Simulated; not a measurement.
# SbBa2O6La, r2SCAN: a self-consistent calculation at fixed positions

Program: an electronic-structure code (development build), plane waves with its own PAW datasets. The cell is a known structure type with other elements put in, then strained and with its atoms displaced. It was generated, and needn't be a real material.

## Input

Lengths are in Å, energies in eV and positions fractional. Keys for the starting density, mixing and convergence are left out.

```yaml
crystal:
  lattice:
    - [-0.03679, 4.249255, 4.250364]
    - [4.26723, -0.037569, 4.251143]
    - [4.255133, 4.237938, -0.025473]
  atoms:
    - { symbol: Sb, position: [0.999648, 0.000116, 0.994821] }
    - { symbol: Ba, position: [0.242322, 0.252391, 0.252163] }
    - { symbol: Ba, position: [0.745522, 0.746748, 0.749376] }
    - { symbol: O, position: [0.767575, 0.235377, 0.235421] }
    - { symbol: O, position: [0.227256, 0.769779, 0.229081] }
    - { symbol: O, position: [0.241712, 0.764463, 0.764081] }
    - { symbol: O, position: [0.767959, 0.232265, 0.761251] }
    - { symbol: O, position: [0.23489, 0.228208, 0.76551] }
    - { symbol: O, position: [0.762548, 0.764306, 0.234389] }
    - { symbol: La, position: [0.502863, 0.504227, 0.49229] }
kpoints:
  mp_grid: { grid: [4, 4, 4], shift: [0.5, 0.5, 0.5] }
magnetization:
  spin_polarized: false
scf:
  occupations: { method: fermi_dirac, width: 0.0206 }
  lower_state_search: "off"
hamiltonian:
  pseudopotentials: { kind: paw }
  xc: r2scan
basis:
  ecutwfc: 500
```

## Result

- Free energy: -28116.8317 eV per cell, -2811.6832 eV per atom (its zero depends on the PAW datasets)
- Energy extrapolated to zero smearing: -28116.8317 eV per cell
- Valence electrons: 82
- k-points at the start of the run: 32
- Spin: not polarised

Electrons near each atom are the smooth valence density's integral over a sphere (radii in Å: Sb 1.40, Ba 1.40, O 0.95, La 1.40). The spheres may overlap, only waves up to 11 Å⁻¹ are summed, and the values aren't ionic charges.

| Atom | Electrons |
|---|---|
| Sb 1 | 13.92 |
| Ba 2 | 7.33 |
| Ba 3 | 7.33 |
| O 4 | 5.75 |
| O 5 | 5.77 |
| O 6 | 5.76 |
| O 7 | 5.76 |
| O 8 | 5.76 |
| O 9 | 5.77 |
| La 10 | 8.57 |

Long-wave Fourier components of the smooth valence density, as the integral over the cell of the density times exp(-iG·r), in electrons:

| h k l | d, Å | Re | Im |
|---|---|---|---|
| 0 1 0 | 4.948 | 7.76 | 0.20 |
| 1 0 0 | 4.947 | 7.82 | 0.14 |
| 0 0 1 | 4.929 | 7.50 | 0.07 |
| 1 1 1 | 4.890 | 8.08 | 0.40 |
| 0 1 1 | 4.279 | 17.1 | 1.00 |
| 1 1 0 | 4.263 | 17.1 | -1.28 |
| 1 0 1 | 4.262 | 17.2 | -0.48 |
| 1 -1 0 | 3.037 | 11.1 | 0.25 |
| 1 0 -1 | 3.029 | 10.9 | -0.17 |
| 0 1 -1 | 3.024 | 11.0 | -0.44 |
| 1 2 1 | 3.011 | 10.9 | 0.50 |
| 2 1 1 | 3.005 | 10.9 | -0.60 |
| 1 1 2 | 3.003 | 10.8 | 0.91 |
| 1 -1 -1 | 2.590 | 4.08 | -0.07 |

This state isn't known to be the ground state.
